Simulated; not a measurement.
# YSb, r2SCAN: a self-consistent calculation at fixed positions

Program: an electronic-structure code (development build), plane waves with its own PAW datasets. The cell is a known structure type with other elements put in, then strained and with its atoms displaced. It was generated, and needn't be a real material.

## Input

Lengths are in Å, energies in eV and positions fractional. Keys for the starting density, mixing and convergence are left out.

```yaml
crystal:
  lattice:
    - [0.014576, 3.052293, 3.269519]
    - [3.087341, 0.045355, 3.23874]
    - [3.096591, 3.030764, 0.036105]
  atoms:
    - { symbol: "Y", position: [0.043205, 0.995413, 0.968576] }
    - { symbol: Sb, position: [0.518541, 0.527748, 0.572075] }
kpoints:
  mp_grid: { grid: [5, 5, 5], shift: [0.0, 0.0, 0.5] }
magnetization:
  spin_polarized: false
scf:
  occupations: { method: fermi_dirac }
  lower_state_search: "off"
hamiltonian:
  pseudopotentials: { kind: paw }
  xc: r2scan
basis:
  ecutwfc: 500
```

## Result

- Free energy: -10360.8966 eV per cell, -5180.4483 eV per atom (its zero depends on the PAW datasets)
- Energy extrapolated to zero smearing: -10360.8963 eV per cell
- Valence electrons: 26
- k-points at the start of the run: 63
- Spin: not polarised

Electrons near each atom are the smooth valence density's integral over a sphere (radii in Å: Y 1.40, Sb 1.40). The spheres may overlap, only waves up to 11 Å⁻¹ are summed, and the values aren't ionic charges.

| Atom | Electrons |
|---|---|
| Y 1 | 8.88 |
| Sb 2 | 13.42 |

Long-wave Fourier components of the smooth valence density, as its integral over the cell times exp(-iG·r), in electrons:

| h k l | d, Å | Re | Im |
|---|---|---|---|
| 1 1 1 | 3.627 | -1.31 | 6.77 |
| 1 0 0 | 3.604 | -4.21 | -0.48 |
| 0 0 1 | 3.572 | -3.11 | 5.74 |
| 0 1 0 | 3.557 | -3.87 | 1.96 |
| 1 1 0 | 3.236 | 14.7 | -4.10 |
| 0 1 1 | 3.085 | 12.5 | -4.18 |
| 1 0 1 | 3.018 | 12.7 | -5.23 |
| 1 2 1 | 2.234 | 7.51 | -5.32 |
| 2 1 1 | 2.231 | 7.62 | -6.10 |
| 1 0 -1 | 2.231 | 9.34 | 0.61 |
| 0 1 -1 | 2.184 | 9.52 | 1.21 |
| 1 1 2 | 2.166 | 5.58 | -5.43 |
| 1 -1 0 | 2.149 | 9.33 | -0.59 |
| 2 2 1 | 1.944 | -0.16 | 4.06 |

This state isn't known to be the ground state.
